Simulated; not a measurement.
# Si2Sr, PBE: a self-consistent calculation at fixed positions

Program: an electronic-structure code (development build), plane waves with its own PAW datasets. The cell is a known structure type with other elements put in, then strained and with its atoms displaced. It was generated, and needn't be a real material.

## Input

Lengths are in Å, energies in eV and positions fractional. Keys for the starting density, mixing and convergence are left out.

```yaml
crystal:
  lattice:
    - [2.175992, 3.77868, -0.007251]
    - [-2.158804, 3.768756, -0.003]
    - [-0.004678, -0.006511, 4.768037]
  atoms:
    - { symbol: Si, position: [0.328383, 0.338568, 0.491588] }
    - { symbol: Si, position: [0.684756, 0.659362, 0.516008] }
    - { symbol: Sr, position: [0.011562, 0.979566, 0.006803] }
kpoints:
  mp_grid: { grid: [5, 5, 4], shift: [0.0, 0.0, 0.0] }
magnetization:
  spin_polarized: false
scf:
  occupations: { method: fermi_dirac }
  lower_state_search: "off"
hamiltonian:
  pseudopotentials: { kind: paw }
  xc: pbe
basis:
  ecutwfc: 420
```

## Result

- Free energy: -4816.7471 eV per cell, -1605.5824 eV per atom (its zero depends on the PAW datasets)
- Energy extrapolated to zero smearing: -4816.7199 eV per cell
- Valence electrons: 18
- k-points at the start of the run: 51
- Spin: not polarised

Electrons near each atom are the smooth valence density's integral over a sphere (radii in Å: Si 1.40, Sr 1.40). The spheres may overlap, only waves up to 11 Å⁻¹ are summed, and the values aren't ionic charges.

| Atom | Electrons |
|---|---|
| Si 1 | 3.21 |
| Si 2 | 3.21 |
| Sr 3 | 8.01 |

Long-wave Fourier components of the smooth valence density, as its integral over the cell times exp(-iG·r), in electrons:

| h k l | d, Å | Re | Im |
|---|---|---|---|
| 0 0 1 | 4.768 | 2.09 | -0.18 |
| 1 1 0 | 3.774 | 3.88 | 0.40 |
| 1 0 0 | 3.766 | 4.23 | -0.36 |
| 0 1 0 | 3.752 | 3.81 | 0.73 |
| 1 1 -1 | 2.963 | 5.43 | 0.43 |
| 1 0 -1 | 2.960 | 5.52 | -0.15 |
| 1 1 1 | 2.955 | 5.70 | -0.01 |
| 1 0 1 | 2.951 | 5.18 | -0.56 |
| 0 1 1 | 2.949 | 5.40 | 0.37 |
| 0 1 -1 | 2.948 | 5.63 | 0.80 |
| 0 0 2 | 2.384 | 3.87 | -0.31 |
| 2 1 0 | 2.180 | 3.17 | -0.07 |
| 1 2 0 | 2.172 | 3.08 | 0.50 |
| 1 -1 0 | 2.167 | 3.05 | -0.57 |

This state isn't known to be the ground state.
